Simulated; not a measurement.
# Ag2Bi4, r2SCAN: a self-consistent calculation at fixed positions

Program: an electronic-structure code (development build), plane waves with its own PAW datasets. The cell is a known structure type with other elements put in, at an estimated volume. It was generated, and needn't be a real material.

## Input

Lengths are in Å, energies in eV and positions fractional. Keys for the starting density, mixing and convergence are left out.

```yaml
crystal:
  lattice:
    - [0.0, 4.232185, 4.232185]
    - [4.232185, 0.0, 4.232185]
    - [4.232185, 4.232185, 0.0]
  atoms:
    - { symbol: Ag, position: [0.0, 0.0, 0.0] }
    - { symbol: Ag, position: [0.25, 0.25, 0.25] }
    - { symbol: Bi, position: [0.625, 0.625, 0.625] }
    - { symbol: Bi, position: [0.125, 0.625, 0.625] }
    - { symbol: Bi, position: [0.625, 0.625, 0.125] }
    - { symbol: Bi, position: [0.625, 0.125, 0.625] }
kpoints:
  mp_grid: { grid: [4, 4, 4], shift: [0.0, 0.0, 0.0] }
magnetization:
  spin_polarized: false
scf:
  occupations: { method: fermi_dirac }
  lower_state_search: "off"
hamiltonian:
  pseudopotentials: { kind: paw }
  xc: r2scan
basis:
  ecutwfc: 500
```

## Result

- Free energy: -64846.9876 eV per cell, -10807.8313 eV per atom (its zero depends on the PAW datasets)
- Energy extrapolated to zero smearing: -64846.9147 eV per cell
- Valence electrons: 98
- k-points at the start of the run: 8
- Spin: not polarised

Electrons near each atom are the smooth valence density's integral over a sphere (radii in Å: Ag 1.40, Bi 1.40). The spheres may overlap, only waves up to 11 Å⁻¹ are summed, and the values aren't ionic charges.

| Atom | Electrons |
|---|---|
| Ag 1 | 17.86 |
| Ag 2 | 17.86 |
| Bi 3 | 13.01 |
| Bi 4 | 13.01 |
| Bi 5 | 13.01 |
| Bi 6 | 13.01 |

Long-wave Fourier components of the smooth valence density, as its integral over the cell times exp(-iG·r), in electrons:

| h k l | d, Å | Re | Im |
|---|---|---|---|
| 0 0 1 | 4.887 | -0.11 | 0.11 |
| 0 1 0 | 4.887 | -0.11 | 0.11 |
| 1 0 0 | 4.887 | -0.11 | 0.11 |
| 1 1 1 | 4.887 | -0.11 | -0.11 |
| 0 1 -1 | 2.993 | 25.3 | 0.00 |
| 1 0 -1 | 2.993 | 25.3 | 0.00 |
| 1 1 2 | 2.993 | 25.3 | 0.00 |
| 1 2 1 | 2.993 | 25.3 | 0.00 |
| 1 -1 0 | 2.993 | 25.3 | 0.00 |
| 2 1 1 | 2.993 | 25.3 | 0.00 |
| 0 1 2 | 2.552 | 20.2 | 20.2 |
| 0 2 1 | 2.552 | 20.2 | 20.2 |
| 1 0 2 | 2.552 | 20.2 | 20.2 |
| 1 1 -1 | 2.552 | 20.2 | -20.2 |

This state isn't known to be the ground state.
